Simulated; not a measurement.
# Cu2Te4Ga2, PBE +U: a self-consistent calculation at fixed positions

Program: an electronic-structure code (development build), plane waves with its own PAW datasets. The cell is a slab in vacuum. It was generated, and needn't be a real material.

## Input

Lengths are in Å, energies in eV and positions fractional. Keys for the starting density, mixing and convergence are left out.

```yaml
crystal:
  lattice:
    - [6.015248, 0.0, 0.0]
    - [3.006316, -6.681563, 0.0]
    - [0.0, 0.0, 17.982543]
  atoms:
    - { symbol: Cu, position: [0.979459, 0.039976, 0.049948] }
    - { symbol: Cu, position: [0.686881, 0.600575, 0.149311] }
    - { symbol: Te, position: [0.192807, 0.96008, 0.179954] }
    - { symbol: Te, position: [0.564285, 0.364314, 0.102753] }
    - { symbol: Te, position: [0.854863, 0.781193, 0.039012] }
    - { symbol: Te, position: [0.975747, 0.606967, 0.246034] }
    - { symbol: Ga, position: [0.36129, 0.293866, 0.215205] }
    - { symbol: Ga, position: [0.109103, 0.849069, 0.288098] }
kpoints:
  mp_grid: { grid: [4, 3, 1], shift: [0.0, 0.5, 0.0] }
magnetization:
  spin_polarized: false
scf:
  occupations: { method: cold, width: 0.1734 }
hamiltonian:
  pseudopotentials: { kind: paw }
  xc: pbe
  hubbard: { projectors: atomic, sites: [{ species: Cu, l: d, u_eff: 5.26 }] }
basis:
  ecutwfc: 420
```

## Result

- Free energy: -48731.0920 eV per cell, -6091.3865 eV per atom (its zero depends on the PAW datasets)
- Energy extrapolated to zero smearing: -48731.0878 eV per cell
- Valence electrons: 128
- k-points at the start of the run: 7
- Spin: not polarised

Electrons near each atom are the smooth valence density's integral over a sphere (radii in Å: Cu 1.40, Te 1.40, Ga 1.40). The spheres may overlap, only waves up to 11 Å⁻¹ are summed, and the values aren't ionic charges.

| Atom | Electrons |
|---|---|
| Cu 1 | 18.46 |
| Cu 2 | 18.63 |
| Te 3 | 14.21 |
| Te 4 | 14.18 |
| Te 5 | 14.06 |
| Te 6 | 14.29 |
| Ga 7 | 11.86 |
| Ga 8 | 12.30 |

Eigenvalues of the Hubbard occupation matrices (for one spin):

- Cu 1 3d: 0.98 0.99 0.99 1.00 1.00
- Cu 2 3d: 0.98 0.99 0.99 0.99 1.00

Long-wave Fourier components of the smooth valence density, as its integral over the cell times exp(-iG·r), in electrons:

| h k l | d, Å | Re | Im |
|---|---|---|---|
| 0 0 1 | 17.983 | 63.7 | -89.1 |
| 0 0 2 | 8.991 | -19.8 | -61.4 |
| 0 1 0 | 6.682 | 2.58 | 20.0 |
| 0 1 1 | 6.263 | 20.5 | 10.2 |
| 0 1 -1 | 6.263 | -7.85 | -2.33 |
| 0 0 3 | 5.994 | -14.9 | -6.99 |
| 1 0 0 | 5.486 | 25.8 | 7.75 |
| 1 1 0 | 5.485 | 17.1 | 4.93 |
| 0 1 2 | 5.363 | 14.6 | -0.82 |
| 0 1 -2 | 5.363 | 18.8 | -12.0 |
| 1 0 1 | 5.247 | 3.80 | 7.21 |
| 1 0 -1 | 5.247 | 14.3 | 33.6 |
| 1 1 1 | 5.246 | 14.2 | -7.52 |
| 1 1 -1 | 5.246 | 13.7 | 6.21 |

This state isn't known to be the ground state.
